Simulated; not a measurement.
# Cr3Pt9Ca3, a composed functional: a self-consistent calculation at fixed positions

Program: an electronic-structure code (development build), plane waves with its own PAW datasets. The cell is a known structure type with other elements put in, then strained and with its atoms displaced. It was generated, and needn't be a real material.

## Input

Lengths are in Å, energies in eV and positions fractional. Keys for the starting density, mixing and convergence are left out.

```yaml
crystal:
  lattice:
    - [5.021237, 8.666827, 0.111807]
    - [-4.94016, 8.620018, 0.014086]
    - [0.029287, 0.021783, 3.002118]
  atoms:
    - { symbol: Cr, position: [0.000775, 0.999425, 0.505898] }
    - { symbol: Cr, position: [0.336341, 0.335502, 0.985682] }
    - { symbol: Cr, position: [0.665697, 0.665677, 0.993111] }
    - { symbol: Pt, position: [0.513894, 0.325213, 0.49694] }
    - { symbol: Pt, position: [0.323622, 0.15849, 0.49131] }
    - { symbol: Pt, position: [0.158384, 0.509833, 0.49563] }
    - { symbol: Pt, position: [0.834305, 0.674779, 0.507967] }
    - { symbol: Pt, position: [0.479777, 0.841138, 0.488538] }
    - { symbol: Pt, position: [0.676093, 0.481336, 0.498091] }
    - { symbol: Ca, position: [0.332106, 0.66651, 0.003862] }
    - { symbol: Ca, position: [0.671724, 0.994097, 0.996086] }
    - { symbol: Ca, position: [0.994186, 0.337683, 0.023471] }
    - { symbol: Pt, position: [0.818852, 0.180586, 0.003159] }
    - { symbol: Pt, position: [0.177159, 0.001651, 8.6e-05] }
    - { symbol: Pt, position: [3.6e-05, 0.824698, 0.99377] }
kpoints:
  mp_grid: { grid: [2, 2, 6], shift: [0.5, 0.0, 0.5] }
magnetization:
  spin_polarized: false
scf:
  occupations: { method: fermi_dirac, width: 0.0689 }
  lower_state_search: "off"
hamiltonian:
  pseudopotentials: { kind: paw }
  xc: { exchange: r2scan, correlation: pbesol }
basis:
  ecutwfc: 500
```

## Result

- Free energy: -128589.9215 eV per cell, -8572.6614 eV per atom (its zero depends on the PAW datasets)
- Energy extrapolated to zero smearing: -128589.8651 eV per cell
- Valence electrons: 234
- k-points at the start of the run: 12
- Spin: not polarised

Electrons near each atom are the smooth valence density's integral over a sphere (radii in Å: Cr 1.40, Pt 1.40, Ca 1.40). The spheres may overlap, only waves up to 11 Å⁻¹ are summed, and the values aren't ionic charges.

| Atom | Electrons |
|---|---|
| Cr 1 | 14.57 |
| Cr 2 | 14.63 |
| Cr 3 | 14.62 |
| Pt 4 | 17.23 |
| Pt 5 | 17.15 |
| Pt 6 | 17.19 |
| Pt 7 | 17.23 |
| Pt 8 | 17.18 |
| Pt 9 | 17.20 |
| Ca 10 | 8.52 |
| Ca 11 | 8.53 |
| Ca 12 | 8.53 |
| Pt 13 | 17.19 |
| Pt 14 | 17.21 |
| Pt 15 | 17.23 |

Long-wave Fourier components of the smooth valence density, as its integral over the cell times exp(-iG·r), in electrons:

| h k l | d, Å | Re | Im |
|---|---|---|---|
| 1 0 0 | 8.664 | 0.51 | 0.36 |
| 1 1 0 | 8.643 | 1.41 | -1.25 |
| 0 1 0 | 8.595 | 0.55 | -0.78 |
| 2 1 0 | 5.007 | 35.2 | 24.5 |
| 1 -1 0 | 4.980 | 35.9 | -25.1 |
| 1 2 0 | 4.968 | 36.7 | -24.9 |
| 2 0 0 | 4.332 | -5.67 | 0.79 |
| 2 2 0 | 4.321 | -4.09 | 0.88 |
| 0 2 0 | 4.298 | -2.95 | 2.65 |
| 3 1 0 | 3.279 | 4.54 | 1.23 |
| 3 2 0 | 3.275 | 4.25 | 1.68 |
| 2 -1 0 | 3.266 | 3.07 | -0.53 |
| 2 3 0 | 3.257 | 1.58 | 0.58 |
| 1 -2 0 | 3.255 | 4.13 | -2.11 |

This state isn't known to be the ground state.
